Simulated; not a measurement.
# B3LiCa4N6, a composed functional: a self-consistent calculation at fixed positions

Program: an electronic-structure code (development build), plane waves with its own PAW datasets. The cell is a slab in vacuum. It was generated, and needn't be a real material.

## Input

Lengths are in Å, energies in eV and positions fractional. Keys for the starting density, mixing and convergence are left out.

```yaml
crystal:
  lattice:
    - [6.251473, 0.0, 0.0]
    - [-2.217491, 5.850434, 0.0]
    - [0.0, 0.0, 20.55038665]
  atoms:
    - { symbol: B, position: [0.673214, 0.156003, 0.54400048] }
    - { symbol: B, position: [0.185463, 0.684462, 0.54803106] }
    - { symbol: B, position: [0.436471, 0.439893, 0.41828725] }
    - { symbol: Li, position: [0.923605, 0.917393, 0.42138607] }
    - { symbol: Ca, position: [0.17736, 0.161685, 0.54694541] }
    - { symbol: Ca, position: [0.403088, 0.925051, 0.41361752] }
    - { symbol: Ca, position: [0.662279, 0.693289, 0.54556049] }
    - { symbol: Ca, position: [0.934991, 0.43195, 0.42265286] }
    - { symbol: "N", position: [0.760693, 0.069513, 0.49715048] }
    - { symbol: "N", position: [0.079128, 0.768369, 0.50070428] }
    - { symbol: "N", position: [0.597806, 0.275888, 0.58638248] }
    - { symbol: "N", position: [0.256271, 0.572114, 0.58574151] }
    - { symbol: "N", position: [0.23773, 0.249174, 0.42102076] }
    - { symbol: "N", position: [0.614983, 0.610959, 0.4184999] }
kpoints:
  mp_grid: { grid: [3, 3, 1], shift: [0.5, 0.0, 0.0] }
magnetization:
  spin_polarized: false
scf:
  occupations: { method: methfessel_paxton, width: 0.0657 }
  lower_state_search: "off"
hamiltonian:
  pseudopotentials: { kind: paw }
  xc: { exchange: r2scan, correlation: pbe }
efield:
  axis: 3
  dipole_correction: true
basis:
  ecutwfc: 500
```

## Result

- Free energy: -10281.3270 eV per cell, -734.3805 eV per atom (its zero depends on the PAW datasets)
- Energy extrapolated to zero smearing: -10281.3275 eV per cell
- Valence electrons: 82
- k-points at the start of the run: 5
- Spin: not polarised

Electrons near each atom are the smooth valence density's integral over a sphere (radii in Å: B 1.15, Li 1.40, Ca 1.40, N 1.02). The spheres may overlap, only waves up to 11 Å⁻¹ are summed, and the values aren't ionic charges.

| Atom | Electrons |
|---|---|
| B 1 | 4.53 |
| B 2 | 4.71 |
| B 3 | 4.63 |
| Li 4 | 2.83 |
| Ca 5 | 8.37 |
| Ca 6 | 8.36 |
| Ca 7 | 8.40 |
| Ca 8 | 8.39 |
| N 9 | 5.16 |
| N 10 | 5.08 |
| N 11 | 4.98 |
| N 12 | 5.17 |
| N 13 | 5.03 |
| N 14 | 5.21 |

Long-wave Fourier components of the smooth valence density, as its integral over the cell times exp(-iG·r), in electrons:

| h k l | d, Å | Re | Im |
|---|---|---|---|
| 0 0 1 | 20.550 | -73.9 | -4.72 |
| 0 0 2 | 10.275 | 52.6 | 6.99 |
| 0 0 3 | 6.850 | -25.0 | -5.56 |
| 0 1 0 | 5.850 | -2.51 | -0.20 |
| 1 0 0 | 5.846 | -3.01 | -2.89 |
| 0 1 1 | 5.627 | 2.22 | -0.97 |
| 0 1 -1 | 5.627 | 0.61 | 0.51 |
| 1 0 1 | 5.623 | 1.67 | 1.18 |
| 1 0 -1 | 5.623 | 1.85 | 2.90 |
| 1 -1 0 | 5.147 | 2.24 | 0.35 |
| 0 0 4 | 5.138 | -0.84 | 0.80 |
| 0 1 2 | 5.084 | 0.26 | 2.35 |
| 0 1 -2 | 5.084 | 2.62 | 0.34 |
| 1 0 2 | 5.081 | 1.47 | 1.80 |

This state isn't known to be the ground state.
